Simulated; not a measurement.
# CsH3, a composed functional: a self-consistent calculation at fixed positions

Program: an electronic-structure code (development build), plane waves with its own PAW datasets. The system is an isolated atom, molecule or cluster in a periodic box.

## Input

Lengths are in Å, energies in eV and positions fractional. Keys for the starting density, mixing and convergence are left out.

```yaml
crystal:
  lattice:
    - [11.424075, 0.0, 0.0]
    - [0.0, 14.388791, 0.0]
    - [0.0, 0.0, 14.740755]
  atoms:
    - { symbol: Cs, position: [0.482208895, 0.538103441, 0.505080578] }
    - { symbol: H, position: [0.547977814, 0.641114014, 0.649683121] }
    - { symbol: H, position: [0.463286584, 0.358885986, 0.517870389] }
    - { symbol: H, position: [0.452022186, 0.627297417, 0.350316879] }
kpoints:
  mp_grid: { grid: [1, 1, 1], shift: [0, 0, 0] }
magnetization:
  spin_polarized: false
scf:
  occupations: { method: gaussian, width: 0.0853 }
hamiltonian:
  pseudopotentials: { kind: paw }
  xc:
    exchange: hjs_pbesol
    correlation: pbesol
    exx: { coeff: 0.301, omega: 0.253 }
basis:
  ecutwfc: 420
```

## Result

- Free energy: -5659.1685 eV per cell, -1414.7921 eV per atom (its zero depends on the PAW datasets)
- Valence electrons: 12
- k-points at the start of the run: 1
- Spin: not polarised

Electrons near each atom are the smooth valence density's integral over a sphere (radii in Å: Cs 1.40, H 0.66). The spheres may overlap, only waves up to 11 Å⁻¹ are summed, and the values aren't ionic charges.

| Atom | Electrons |
|---|---|
| Cs 1 | 6.67 |
| H 2 | 0.48 |
| H 3 | 0.48 |
| H 4 | 0.48 |

Long-wave Fourier components of the smooth valence density, as its integral over the cell times exp(-iG·r), in electrons:

| h k l | d, Å | Re | Im |
|---|---|---|---|
| 0 0 1 | 14.741 | -10.5 | 0.39 |
| 0 1 0 | 14.389 | -10.0 | 2.74 |
| 1 0 0 | 11.424 | -11.1 | -1.13 |
| 0 1 1 | 10.297 | 8.98 | -2.19 |
| 0 1 -1 | 10.297 | 9.00 | -1.67 |
| 1 0 1 | 9.030 | 9.24 | 0.72 |
| 1 0 -1 | 9.030 | 10.3 | 1.44 |
| 1 1 0 | 8.947 | 9.25 | -1.53 |
| 1 -1 0 | 8.947 | 9.31 | 3.50 |
| 1 1 1 | 7.648 | -7.98 | 0.67 |
| 1 1 -1 | 7.648 | -8.64 | 1.01 |
| 1 -1 1 | 7.648 | -8.05 | -2.06 |
| 1 -1 -1 | 7.648 | -8.67 | -3.37 |
| 0 0 2 | 7.370 | 7.35 | -0.69 |

This state isn't known to be the ground state.
